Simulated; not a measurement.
# Si2Co2Dy, r2SCAN +U: a self-consistent calculation at fixed positions

Program: an electronic-structure code (development build), plane waves with its own PAW datasets. The cell matches entry 1521867 of the Crystallography Open Database, at 1.020 times its volume per atom.

## Input

Lengths are in Å, energies in eV and positions fractional. Keys for the starting density, mixing and convergence are left out.

```yaml
crystal:
  lattice:
    - [-1.95518469, 1.95518469, 4.90582764]
    - [1.95518469, -1.95518469, 4.90582764]
    - [1.95518469, 1.95518469, -4.90582764]
  atoms:
    - { symbol: Si, position: [0.38, 0.38, 0.0], spin: 0.0 }
    - { symbol: Si, position: [0.62, 0.62, 0.0], spin: 0.0 }
    - { symbol: Co, position: [0.75, 0.25, 0.5], spin: 3.0 }
    - { symbol: Co, position: [0.25, 0.75, 0.5], spin: -3.0 }
    - { symbol: Dy, position: [0.0, 0.0, 0.0], spin: 5.0 }
kpoints:
  mp_grid: { grid: [5, 5, 6], shift: [0.0, 0.0, 0.5] }
magnetization:
  spin_polarized: true
scf:
  occupations: { method: fermi_dirac }
hamiltonian:
  pseudopotentials: { kind: paw }
  xc: r2scan
  hubbard:
    projectors: all-electron-ortho-atomic
    sites:
      - { species: Co, l: d, u_eff: 2.3 }
      - { species: Dy, l: f, u_eff: 6.19 }
basis:
  ecutwfc: 500
```

## Result

- Free energy: -22159.9684 eV per cell, -4431.9937 eV per atom (its zero depends on the PAW datasets)
- Energy extrapolated to zero smearing: -22159.9431 eV per cell
- Valence electrons: 62
- k-points at the start of the run: 45
- Spin: collinear
- Total spin moment of the cell: about 5.1 μB

Electrons near each atom are the smooth valence density's integral over a sphere (radii in Å: Si 1.40, Co 1.39, Dy 1.40). The spheres may overlap, only waves up to 11 Å⁻¹ are summed, and the values aren't ionic charges. The spin moments are the program's own, from other spheres that don't overlap.

| Atom | Electrons | Spin moment, μB |
|---|---|---|
| Si 1 | 3.83 | -0.01 |
| Si 2 | 3.83 | -0.01 |
| Co 3 | 16.93 | 1.59 |
| Co 4 | 16.92 | -1.63 |
| Dy 5 | 17.82 | 5.07 |

Long-wave Fourier components of the smooth valence density, as its integral over the cell times exp(-iG·r), in electrons:

| h k l | d, Å | Re | Im |
|---|---|---|---|
| 1 1 -1 | 4.906 | -13.5 | 0.00 |
| 0 1 0 | 3.632 | 11.7 | 0.00 |
| 0 1 -1 | 3.632 | 11.7 | 0.00 |
| 1 0 0 | 3.632 | 11.7 | 0.00 |
| 1 0 -1 | 3.632 | 11.7 | 0.00 |
| 0 0 1 | 2.765 | -10.8 | 0.00 |
| 1 -1 0 | 2.765 | -10.7 | 0.00 |
| 1 2 -2 | 2.509 | 11.5 | 0.00 |
| 1 2 -1 | 2.509 | 11.5 | 0.00 |
| 2 1 -2 | 2.509 | 11.5 | 0.00 |
| 2 1 -1 | 2.509 | 11.5 | 0.00 |
| 2 2 -2 | 2.453 | 31.8 | 0.00 |
| 0 2 -1 | 2.409 | 32.5 | 0.00 |
| 1 1 0 | 2.409 | 32.5 | 0.00 |

This state isn't known to be the ground state. An open f shell has many self-consistent states, and a run often ends in a higher one.
